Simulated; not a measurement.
# Tm2Te6, LDA: a self-consistent calculation at fixed positions

Program: an electronic-structure code (development build), plane waves with its own PAW datasets. The cell is disordered. It was generated, and needn't be a real material.

## Input

Lengths are in Å, energies in eV and positions fractional. Keys for the starting density, mixing and convergence are left out.

```yaml
crystal:
  lattice:
    - [6.882656, 0.690023, -0.073718]
    - [-0.572064, 5.285592, 0.541283]
    - [0.528099, -1.009457, 6.190234]
  atoms:
    - { symbol: Tm, position: [0.417168, 0.216067, 0.692513], spin: 2.0 }
    - { symbol: Tm, position: [0.850758, 0.573002, 0.58471], spin: -2.0 }
    - { symbol: Te, position: [0.108632, 0.000263, 0.351918] }
    - { symbol: Te, position: [0.195564, 0.715379, 0.903069] }
    - { symbol: Te, position: [0.35187, 0.554055, 0.292188] }
    - { symbol: Te, position: [0.512783, 0.0601, 0.166014] }
    - { symbol: Te, position: [0.985311, 0.187143, 0.926063] }
    - { symbol: Te, position: [0.741723, 0.604982, 0.093785] }
kpoints:
  mp_grid: { grid: [3, 4, 3], shift: [0.0, 0.0, 0.5] }
magnetization:
  spin_polarized: true
scf:
  occupations: { method: fermi_dirac }
hamiltonian:
  pseudopotentials: { kind: paw }
  xc: lda
basis:
  ecutwfc: 420
```

## Result

- Free energy: -66329.3286 eV per cell, -8291.1661 eV per atom (its zero depends on the PAW datasets)
- Energy extrapolated to zero smearing: -66328.9697 eV per cell
- Valence electrons: 142
- k-points at the start of the run: 19
- Spin: collinear
- Total spin moment of the cell: about 0.0 μB

Electrons near each atom are the smooth valence density's integral over a sphere (radii in Å: Tm 1.40, Te 1.40). The spheres may overlap, only waves up to 11 Å⁻¹ are summed, and the values aren't ionic charges. The spin moments are the program's own, from other spheres that don't overlap.

| Atom | Electrons | Spin moment, μB |
|---|---|---|
| Tm 1 | 20.81 | 1.20 |
| Tm 2 | 20.79 | -1.18 |
| Te 3 | 14.16 | 0.00 |
| Te 4 | 14.18 | 0.00 |
| Te 5 | 14.18 | 0.00 |
| Te 6 | 14.16 | 0.00 |
| Te 7 | 14.14 | 0.00 |
| Te 8 | 14.17 | 0.00 |

Long-wave Fourier components of the smooth valence density, as its integral over the cell times exp(-iG·r), in electrons:

| h k l | d, Å | Re | Im |
|---|---|---|---|
| 1 0 0 | 6.906 | 0.85 | -10.7 |
| 0 0 1 | 6.270 | 5.41 | -0.37 |
| 0 1 0 | 5.332 | -8.74 | -2.33 |
| 1 0 1 | 4.778 | -0.78 | 8.75 |
| 1 0 -1 | 4.517 | 0.74 | -8.89 |
| 1 -1 0 | 4.231 | 3.35 | -34.5 |
| 1 1 0 | 4.210 | -11.4 | -4.38 |
| 0 1 -1 | 4.204 | -6.60 | 9.14 |
| 0 1 1 | 3.933 | 22.9 | -5.27 |
| 1 -1 1 | 3.660 | 6.91 | 15.5 |
| 1 1 -1 | 3.526 | 19.1 | 10.6 |
| 1 1 1 | 3.465 | 4.52 | -18.3 |
| 2 0 0 | 3.453 | 4.71 | 23.2 |
| 1 -1 -1 | 3.372 | -26.9 | 26.7 |

This state isn't known to be the ground state. An open f shell has many self-consistent states, and a run often ends in a higher one.
